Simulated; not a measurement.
# O12Re4, a composed functional: a self-consistent calculation at fixed positions

Program: an electronic-structure code (development build), plane waves with its own PAW datasets. The cell matches entry 1523942 of the Crystallography Open Database, at 0.961 times its volume per atom.

## Input

Lengths are in Å, energies in eV and positions fractional. Keys for the starting density, mixing and convergence are left out.

```yaml
crystal:
  lattice:
    - [-3.66232818, 3.66232818, 3.66232818]
    - [3.66232818, -3.66232818, 3.66232818]
    - [3.66232818, 3.66232818, -3.66232818]
  atoms:
    - { symbol: O, position: [0.498, 0.273, 0.225] }
    - { symbol: O, position: [0.048, 0.273, 0.775] }
    - { symbol: O, position: [0.502, 0.727, 0.775] }
    - { symbol: O, position: [0.952, 0.727, 0.225] }
    - { symbol: O, position: [0.225, 0.498, 0.273] }
    - { symbol: O, position: [0.775, 0.048, 0.273] }
    - { symbol: O, position: [0.775, 0.502, 0.727] }
    - { symbol: O, position: [0.225, 0.952, 0.727] }
    - { symbol: O, position: [0.273, 0.225, 0.498] }
    - { symbol: O, position: [0.273, 0.775, 0.048] }
    - { symbol: O, position: [0.727, 0.775, 0.502] }
    - { symbol: O, position: [0.727, 0.225, 0.952] }
    - { symbol: Re, position: [0.5, 0.5, 0.5] }
    - { symbol: Re, position: [0.0, 0.0, 0.5] }
    - { symbol: Re, position: [0.5, 0.0, 0.0] }
    - { symbol: Re, position: [0.0, 0.5, 0.0] }
kpoints:
  mp_grid: { grid: [4, 4, 4], shift: [0.0, 0.0, 0.0] }
magnetization:
  spin_polarized: false
scf:
  occupations: { method: fermi_dirac }
  lower_state_search: "off"
hamiltonian:
  pseudopotentials: { kind: paw }
  xc:
    exchange: { pbe: { weight: 1.0, kappa: 0.861, mu: 0.2589 } }
    correlation: lda
basis:
  ecutwfc: 420
```

## Result

- Free energy: -50997.4737 eV per cell, -3187.3421 eV per atom (its zero depends on the PAW datasets)
- Energy extrapolated to zero smearing: -50997.3976 eV per cell
- Valence electrons: 132
- k-points at the start of the run: 8
- Spin: not polarised

Electrons near each atom are the smooth valence density's integral over a sphere (radii in Å: O 0.95, Re 1.40). The spheres may overlap, only waves up to 11 Å⁻¹ are summed, and the values aren't ionic charges.

| Atom | Electrons |
|---|---|
| O 1 | 5.90 |
| O 2 | 5.90 |
| O 3 | 5.90 |
| O 4 | 5.90 |
| O 5 | 5.90 |
| O 6 | 5.90 |
| O 7 | 5.90 |
| O 8 | 5.90 |
| O 9 | 5.90 |
| O 10 | 5.90 |
| O 11 | 5.90 |
| O 12 | 5.90 |
| Re 13 | 15.28 |
| Re 14 | 15.28 |
| Re 15 | 15.28 |
| Re 16 | 15.28 |

Long-wave Fourier components of the smooth valence density, as the integral over the cell of the density times exp(-iG·r), in electrons:

| h k l | d, Å | Re | Im |
|---|---|---|---|
| 0 0 1 | 5.179 | -0.23 | 0.00 |
| 0 1 0 | 5.179 | -0.23 | 0.00 |
| 0 1 -1 | 5.179 | -0.23 | 0.00 |
| 1 0 0 | 5.179 | -0.23 | 0.00 |
| 1 0 -1 | 5.179 | -0.23 | 0.00 |
| 1 -1 0 | 5.179 | -0.23 | 0.00 |
| 1 1 -1 | 3.662 | -55.9 | 0.00 |
| 1 -1 1 | 3.662 | -55.9 | 0.00 |
| 1 -1 -1 | 3.662 | -55.9 | 0.00 |
| 0 1 1 | 2.990 | -0.65 | 0.00 |
| 0 1 -2 | 2.990 | -0.65 | 0.00 |
| 0 2 -1 | 2.990 | -0.65 | 0.00 |
| 1 0 1 | 2.990 | -0.65 | 0.00 |
| 1 0 -2 | 2.990 | -0.65 | 0.00 |

This state isn't known to be the ground state.
